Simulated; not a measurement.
# Cl8Ag2Au2, a composed functional: a self-consistent calculation at fixed positions

Program: an electronic-structure code (development build), plane waves with its own PAW datasets. The cell is disordered. It was generated, and needn't be a real material.

## Input

Lengths are in Å, energies in eV and positions fractional. Keys for the starting density, mixing and convergence are left out.

```yaml
crystal:
  lattice:
    - [6.619613, -0.516649, 0.078867]
    - [-0.160141, 7.081548, -0.191707]
    - [0.543068, 0.130397, 6.772781]
  atoms:
    - { symbol: Cl, position: [0.650885, 0.152066, 0.670622] }
    - { symbol: Cl, position: [0.469819, 0.356119, 0.973176] }
    - { symbol: Cl, position: [0.401343, 0.431175, 0.470217] }
    - { symbol: Cl, position: [0.178314, 0.54885, 0.17503] }
    - { symbol: Cl, position: [0.27362, 0.807598, 0.50238] }
    - { symbol: Cl, position: [0.031666, 0.091316, 0.464583] }
    - { symbol: Cl, position: [0.999616, 0.761544, 0.921888] }
    - { symbol: Cl, position: [0.685757, 0.223564, 0.270191] }
    - { symbol: Ag, position: [0.017088, 0.199439, 0.931537] }
    - { symbol: Ag, position: [0.59479, 0.726374, 0.752764] }
    - { symbol: Au, position: [0.362396, 0.956408, 0.102938] }
    - { symbol: Au, position: [0.95618, 0.488723, 0.572466] }
kpoints:
  mp_grid: { grid: [3, 3, 3], shift: [0.5, 0.0, 0.5] }
magnetization:
  spin_polarized: false
scf:
  occupations: { method: fermi_dirac }
  lower_state_search: "off"
hamiltonian:
  pseudopotentials: { kind: paw }
  xc: { exchange: r2scan, correlation: pbesol }
basis:
  ecutwfc: 500
```

## Result

- Free energy: -50267.5338 eV per cell, -4188.9612 eV per atom (its zero depends on the PAW datasets)
- Energy extrapolated to zero smearing: -50267.3945 eV per cell
- Valence electrons: 132
- k-points at the start of the run: 14
- Spin: not polarised

Electrons near each atom are the smooth valence density's integral over a sphere (radii in Å: Cl 1.28, Ag 1.40, Au 1.40). The spheres may overlap, only waves up to 11 Å⁻¹ are summed, and the values aren't ionic charges.

| Atom | Electrons |
|---|---|
| Cl 1 | 6.04 |
| Cl 2 | 6.04 |
| Cl 3 | 6.03 |
| Cl 4 | 6.05 |
| Cl 5 | 6.06 |
| Cl 6 | 6.03 |
| Cl 7 | 6.08 |
| Cl 8 | 6.05 |
| Ag 9 | 17.67 |
| Ag 10 | 17.68 |
| Au 11 | 17.46 |
| Au 12 | 17.46 |

Long-wave Fourier components of the smooth valence density, as its integral over the cell times exp(-iG·r), in electrons:

| h k l | d, Å | Re | Im |
|---|---|---|---|
| 0 1 0 | 7.050 | -0.62 | -4.03 |
| 0 0 1 | 6.768 | 6.65 | 17.0 |
| 1 0 0 | 6.580 | 5.15 | -7.30 |
| 1 -1 0 | 5.070 | -15.7 | 10.0 |
| 1 0 1 | 4.944 | -26.0 | -6.42 |
| 0 1 -1 | 4.884 | 31.3 | 5.14 |
| 0 1 1 | 4.881 | 12.6 | -15.1 |
| 1 1 0 | 4.587 | -5.23 | -27.3 |
| 1 0 -1 | 4.520 | 15.6 | -15.2 |
| 1 -1 1 | 4.200 | -5.01 | 17.6 |
| 1 -1 -1 | 3.929 | 24.3 | -13.9 |
| 1 1 1 | 3.911 | 14.7 | -19.8 |
| 1 1 -1 | 3.692 | -11.8 | -0.29 |
| 0 2 0 | 3.525 | -5.90 | -4.44 |

This state isn't known to be the ground state.
